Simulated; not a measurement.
# Mo6Sn2, PBE with spin-orbit coupling: a self-consistent calculation at fixed positions

Program: an electronic-structure code (development build), plane waves with its own PAW datasets. The cell matches entry 1521796 of the Crystallography Open Database, at 0.993 times its volume per atom.

## Input

Lengths are in Å, energies in eV and positions fractional. Keys for the starting density, mixing and convergence are left out.

```yaml
crystal:
  lattice:
    - [5.082507, 0.0, 0.0]
    - [0.0, 5.082507, 0.0]
    - [0.0, 0.0, 5.082507]
  atoms:
    - { symbol: Mo, position: [0.25, 0.0, 0.5] }
    - { symbol: Mo, position: [0.5, 0.75, 0.0] }
    - { symbol: Mo, position: [0.75, 0.0, 0.5] }
    - { symbol: Mo, position: [0.5, 0.25, 0.0] }
    - { symbol: Mo, position: [0.0, 0.5, 0.75] }
    - { symbol: Mo, position: [0.0, 0.5, 0.25] }
    - { symbol: Sn, position: [0.0, 0.0, 0.0] }
    - { symbol: Sn, position: [0.5, 0.5, 0.5] }
kpoints:
  mp_grid: { grid: [4, 4, 4], shift: [0.5, 0.5, 0.5] }
magnetization:
  noncollinear: true
  spin_orbit: true
scf:
  occupations: { method: fermi_dirac, width: 0.0138 }
hamiltonian:
  pseudopotentials: { kind: paw_fr }
  xc: pbe
basis:
  ecutwfc: 420
```

## Result

- Free energy: -41795.4192 eV per cell, -5224.4274 eV per atom (its zero depends on the PAW datasets)
- Energy extrapolated to zero smearing: -41795.4192 eV per cell
- Valence electrons: 112
- k-points at the start of the run: 4
- Spin: spinor wavefunctions, with every site's spin moment under 0.01 μB

Electrons near each atom are the smooth valence density's integral over a sphere (radii in Å: Mo 1.40, Sn 1.40). The spheres may overlap, only waves up to 11 Å⁻¹ are summed, and the values aren't ionic charges.

| Atom | Electrons |
|---|---|
| Mo 1 | 12.82 |
| Mo 2 | 12.82 |
| Mo 3 | 12.82 |
| Mo 4 | 12.82 |
| Mo 5 | 12.82 |
| Mo 6 | 12.82 |
| Sn 7 | 12.74 |
| Sn 8 | 12.74 |

Long-wave Fourier components of the smooth valence density, as its integral over the cell times exp(-iG·r), in electrons:

| h k l | d, Å | Re | Im |
|---|---|---|---|
| 0 1 1 | 3.594 | 0.52 | 0.00 |
| 0 1 -1 | 3.594 | 0.52 | 0.00 |
| 1 0 1 | 3.594 | 0.52 | 0.00 |
| 1 0 -1 | 3.594 | 0.52 | 0.00 |
| 1 1 0 | 3.594 | 0.52 | 0.00 |
| 1 -1 0 | 3.594 | 0.52 | 0.00 |
| 0 0 2 | 2.541 | 26.6 | 0.00 |
| 0 2 0 | 2.541 | 26.6 | 0.00 |
| 2 0 0 | 2.541 | 26.6 | 0.00 |
| 0 1 2 | 2.273 | 21.4 | 0.00 |
| 0 1 -2 | 2.273 | 21.4 | 0.00 |
| 0 2 1 | 2.273 | -21.4 | 0.00 |
| 0 2 -1 | 2.273 | -21.4 | 0.00 |
| 1 0 2 | 2.273 | -21.4 | 0.00 |

This state isn't known to be the ground state.
